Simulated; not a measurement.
# F6Rb2Co, PBE: a self-consistent calculation at fixed positions

Program: an electronic-structure code (development build), plane waves with its own PAW datasets. The cell is strained, with displaced atoms. It was generated, and needn't be a real material.

## Input

Lengths are in Å, energies in eV and positions fractional. Keys for the starting density, mixing and convergence are left out.

```yaml
crystal:
  lattice:
    - [-0.003868, 4.120979, 4.188271]
    - [4.245234, -0.044213, 4.228617]
    - [4.250735, 4.166825, -0.049714]
  atoms:
    - { symbol: F, position: [0.792009, 0.203099, 0.213314] }
    - { symbol: F, position: [0.189783, 0.817754, 0.179712] }
    - { symbol: F, position: [0.207398, 0.7922, 0.799943] }
    - { symbol: F, position: [0.788315, 0.155832, 0.835112] }
    - { symbol: F, position: [0.178533, 0.207869, 0.811043] }
    - { symbol: F, position: [0.823371, 0.808886, 0.171689] }
    - { symbol: Rb, position: [0.255546, 0.237416, 0.247582] }
    - { symbol: Rb, position: [0.729922, 0.755105, 0.746784] }
    - { symbol: Co, position: [0.014851, 0.011648, 0.9817] }
kpoints:
  mp_grid: { grid: [4, 4, 4], shift: [0.0, 0.5, 0.0] }
magnetization:
  spin_polarized: false
scf:
  occupations: { method: fermi_dirac }
  lower_state_search: "off"
hamiltonian:
  pseudopotentials: { kind: paw }
  xc: pbe
basis:
  ecutwfc: 420
```

## Result

- Free energy: -16511.0115 eV per cell, -1834.5568 eV per atom (its zero depends on the PAW datasets)
- Energy extrapolated to zero smearing: -16510.8894 eV per cell
- Valence electrons: 77
- k-points at the start of the run: 32
- Spin: not polarised

Electrons near each atom are the smooth valence density's integral over a sphere (radii in Å: F 0.96, Rb 1.40, Co 1.39). The spheres may overlap, only waves up to 11 Å⁻¹ are summed, and the values aren't ionic charges.

| Atom | Electrons |
|---|---|
| F 1 | 6.72 |
| F 2 | 6.92 |
| F 3 | 6.77 |
| F 4 | 6.89 |
| F 5 | 6.95 |
| F 6 | 6.83 |
| Rb 7 | 7.46 |
| Rb 8 | 7.46 |
| Co 9 | 22.73 |

Long-wave Fourier components of the smooth valence density, as its integral over the cell times exp(-iG·r), in electrons:

| h k l | d, Å | Re | Im |
|---|---|---|---|
| 0 0 1 | 4.907 | 29.5 | 1.46 |
| 0 1 0 | 4.899 | 29.1 | -0.66 |
| 1 0 0 | 4.836 | 26.4 | -1.06 |
| 1 1 1 | 4.830 | 26.4 | -0.40 |
| 0 1 1 | 4.250 | 16.5 | 0.87 |
| 1 1 0 | 4.233 | 17.9 | -0.53 |
| 1 0 1 | 4.165 | 18.7 | -0.52 |
| 1 0 -1 | 3.002 | 14.7 | -1.04 |
| 0 1 -1 | 3.001 | 17.5 | -1.55 |
| 1 2 1 | 2.996 | 13.0 | 1.99 |
| 1 1 2 | 2.975 | 14.2 | 2.34 |
| 1 -1 0 | 2.974 | 14.4 | 0.66 |
| 2 1 1 | 2.938 | 14.4 | -2.41 |
| 1 1 -1 | 2.566 | 10.1 | -0.76 |

This state isn't known to be the ground state.
